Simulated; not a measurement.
# Fe2Sb4, a composed functional: a self-consistent calculation at fixed positions

Program: an electronic-structure code (development build), plane waves with its own PAW datasets. The cell is disordered. It was generated, and needn't be a real material.

## Input

Lengths are in Å, energies in eV and positions fractional. Keys for the starting density, mixing and convergence are left out.

```yaml
crystal:
  lattice:
    - [5.654003, 0.166815, -0.090977]
    - [-0.568789, 4.332032, 0.170844]
    - [0.33664, 0.381154, 4.98331]
  atoms:
    - { symbol: Fe, position: [0.3363, 0.928858, 0.510645] }
    - { symbol: Fe, position: [0.320762, 0.471583, 0.199453] }
    - { symbol: Sb, position: [0.106009, 0.973766, 0.999775] }
    - { symbol: Sb, position: [0.585283, 0.380172, 0.743494] }
    - { symbol: Sb, position: [0.802536, 0.462309, 0.217462] }
    - { symbol: Sb, position: [0.850087, 0.933143, 0.548595] }
kpoints:
  mp_grid: { grid: [3, 4, 4], shift: [0.5, 0.0, 0.5] }
magnetization:
  spin_polarized: false
scf:
  occupations: { method: fermi_dirac, width: 0.0373 }
  lower_state_search: "off"
hamiltonian:
  pseudopotentials: { kind: paw }
  xc: { exchange: r2scan, correlation: pbesol }
basis:
  ecutwfc: 500
```

## Result

- Free energy: -35005.2118 eV per cell, -5834.2020 eV per atom (its zero depends on the PAW datasets)
- Energy extrapolated to zero smearing: -35005.1953 eV per cell
- Valence electrons: 92
- k-points at the start of the run: 24
- Spin: not polarised

Electrons near each atom are the smooth valence density's integral over a sphere (radii in Å: Fe 1.40, Sb 1.40). The spheres may overlap, only waves up to 11 Å⁻¹ are summed, and the values aren't ionic charges.

| Atom | Electrons |
|---|---|
| Fe 1 | 15.49 |
| Fe 2 | 15.53 |
| Sb 3 | 13.28 |
| Sb 4 | 13.31 |
| Sb 5 | 13.37 |
| Sb 6 | 13.38 |

Long-wave Fourier components of the smooth valence density, as its integral over the cell times exp(-iG·r), in electrons:

| h k l | d, Å | Re | Im |
|---|---|---|---|
| 1 0 0 | 5.616 | -3.14 | -4.77 |
| 0 0 1 | 4.971 | -7.08 | -8.53 |
| 0 1 0 | 4.323 | 1.12 | -0.47 |
| 1 0 1 | 3.848 | -0.14 | -11.2 |
| 1 -1 0 | 3.619 | 9.90 | -17.5 |
| 1 0 -1 | 3.608 | 16.4 | 0.26 |
| 0 1 1 | 3.459 | -14.6 | 8.81 |
| 1 1 0 | 3.260 | 20.6 | -3.05 |
| 0 1 -1 | 3.095 | -15.3 | -24.0 |
| 1 -1 -1 | 3.001 | 0.10 | -5.06 |
| 1 1 1 | 2.892 | 5.62 | 7.40 |
| 1 -1 1 | 2.857 | 17.9 | -0.21 |
| 2 0 0 | 2.808 | -15.3 | 15.9 |
| 1 1 -1 | 2.585 | 7.97 | -5.22 |

This state isn't known to be the ground state.
